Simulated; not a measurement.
# Li3LaBi2, PBE: a self-consistent calculation at fixed positions

Program: an electronic-structure code (development build), plane waves with its own PAW datasets. The cell is strained, with displaced atoms. It was generated, and needn't be a real material.

## Input

Lengths are in Å, energies in eV and positions fractional. Keys for the starting density, mixing and convergence are left out.

```yaml
crystal:
  lattice:
    - [4.513799, -0.024815, -0.025804]
    - [-2.278389, 3.944158, 0.006472]
    - [-0.041405, -0.011914, 7.700288]
  atoms:
    - { symbol: Li, position: [0.343569, 0.683573, 0.658063], spin: 0.1667 }
    - { symbol: Li, position: [0.67885, 0.313823, 0.374208], spin: 0.1667 }
    - { symbol: Li, position: [0.019815, 0.066236, 0.487249], spin: 0.1667 }
    - { symbol: La, position: [0.031424, 0.006166, 0.994277], spin: 0.1667 }
    - { symbol: Bi, position: [0.348923, 0.696848, 0.249911], spin: 0.1667 }
    - { symbol: Bi, position: [0.670504, 0.341039, 0.743927], spin: 0.1667 }
kpoints:
  mp_grid: { grid: [5, 5, 3], shift: [0.0, 0.5, 0.5] }
magnetization:
  spin_polarized: true
scf:
  occupations: { method: fermi_dirac, width: 0.0483 }
hamiltonian:
  pseudopotentials: { kind: paw }
  xc: pbe
basis:
  ecutwfc: 420
total_charge: -1.0
```

## Result

- Free energy: -31651.7492 eV per cell, -5275.2915 eV per atom (its zero depends on the PAW datasets)
- Energy extrapolated to zero smearing: -31651.7418 eV per cell
- Valence electrons: 51
- k-points at the start of the run: 38
- Spin: collinear, with every site's spin moment under 0.01 μB

Electrons near each atom are the smooth valence density's integral over a sphere (radii in Å: Li 1.40, La 1.40, Bi 1.40). The spheres may overlap, only waves up to 11 Å⁻¹ are summed, and the values aren't ionic charges.

| Atom | Electrons |
|---|---|
| Li 1 | 2.92 |
| Li 2 | 2.91 |
| Li 3 | 2.64 |
| La 4 | 8.34 |
| Bi 5 | 13.13 |
| Bi 6 | 13.16 |

Long-wave Fourier components of the smooth valence density, as its integral over the cell times exp(-iG·r), in electrons:

| h k l | d, Å | Re | Im |
|---|---|---|---|
| 0 0 1 | 7.700 | 2.65 | 0.45 |
| 1 -1 0 | 3.933 | -5.52 | -0.72 |
| 0 1 0 | 3.932 | -2.76 | -0.04 |
| 1 0 0 | 3.896 | -5.07 | -0.61 |
| 0 0 2 | 3.850 | -13.2 | 0.16 |
| 1 -1 -1 | 3.514 | -8.44 | -1.92 |
| 0 1 -1 | 3.506 | -9.15 | 3.30 |
| 0 1 1 | 3.497 | 17.9 | -0.84 |
| 1 0 -1 | 3.492 | 17.2 | -2.08 |
| 1 -1 1 | 3.491 | 17.9 | 0.04 |
| 1 0 1 | 3.461 | -8.44 | -0.77 |
| 1 -1 -2 | 2.762 | 10.8 | -0.68 |
| 0 1 -2 | 2.755 | 8.66 | -3.00 |
| 1 0 -2 | 2.754 | 15.3 | -1.64 |

This state isn't known to be the ground state.
